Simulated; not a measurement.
# Mg2Na2In2, r2SCAN: a self-consistent calculation at fixed positions

Program: an electronic-structure code (development build), plane waves with its own PAW datasets. The cell is a known structure type with other elements put in, then strained and with its atoms displaced. It was generated, and needn't be a real material.

## Input

Lengths are in Å, energies in eV and positions fractional. Keys for the starting density, mixing and convergence are left out.

```yaml
crystal:
  lattice:
    - [4.605951, -0.007178, -0.006967]
    - [-0.007178, 4.608843, -0.002938]
    - [-0.01144, -0.004825, 7.554176]
  atoms:
    - { symbol: Mg, position: [0.998774, 0.011169, 0.993213] }
    - { symbol: Mg, position: [0.574311, 0.466699, 0.016088] }
    - { symbol: Na, position: [0.537433, 0.983986, 0.633018] }
    - { symbol: Na, position: [0.986839, 0.522829, 0.394049] }
    - { symbol: In, position: [0.470018, 0.948303, 0.207251] }
    - { symbol: In, position: [0.018792, 0.479306, 0.74482] }
kpoints:
  mp_grid: { grid: [4, 4, 3], shift: [0.0, 0.0, 0.0] }
magnetization:
  spin_polarized: false
scf:
  occupations: { method: fermi_dirac }
  lower_state_search: "off"
hamiltonian:
  pseudopotentials: { kind: paw }
  xc: r2scan
basis:
  ecutwfc: 500
```

## Result

- Free energy: -18053.4658 eV per cell, -3008.9110 eV per atom (its zero depends on the PAW datasets)
- Energy extrapolated to zero smearing: -18053.4068 eV per cell
- Valence electrons: 64
- k-points at the start of the run: 26
- Spin: not polarised

Electrons near each atom are the smooth valence density's integral over a sphere (radii in Å: Mg 1.40, Na 1.40, In 1.40). The spheres may overlap, only waves up to 11 Å⁻¹ are summed, and the values aren't ionic charges.

| Atom | Electrons |
|---|---|
| Mg 1 | 8.94 |
| Mg 2 | 8.95 |
| Na 3 | 8.24 |
| Na 4 | 8.30 |
| In 5 | 11.55 |
| In 6 | 11.50 |

Long-wave Fourier components of the smooth valence density, as its integral over the cell times exp(-iG·r), in electrons:

| h k l | d, Å | Re | Im |
|---|---|---|---|
| 0 0 1 | 7.554 | 8.98 | 0.93 |
| 0 1 0 | 4.609 | -0.24 | 1.47 |
| 1 0 0 | 4.606 | 1.19 | 3.13 |
| 1 0 -1 | 3.938 | -1.67 | -7.67 |
| 0 1 -1 | 3.937 | -0.37 | 3.96 |
| 0 1 1 | 3.932 | 7.66 | -9.34 |
| 1 0 1 | 3.927 | -3.93 | 10.8 |
| 0 0 2 | 3.777 | -0.47 | -6.32 |
| 1 -1 0 | 3.263 | -16.0 | -0.21 |
| 1 1 0 | 3.253 | -14.3 | -5.07 |
| 1 -1 -1 | 2.997 | 23.9 | -2.87 |
| 1 -1 1 | 2.994 | 16.1 | -4.97 |
| 1 1 -1 | 2.991 | 25.9 | -1.75 |
| 1 1 1 | 2.984 | 17.9 | -6.54 |

This state isn't known to be the ground state.
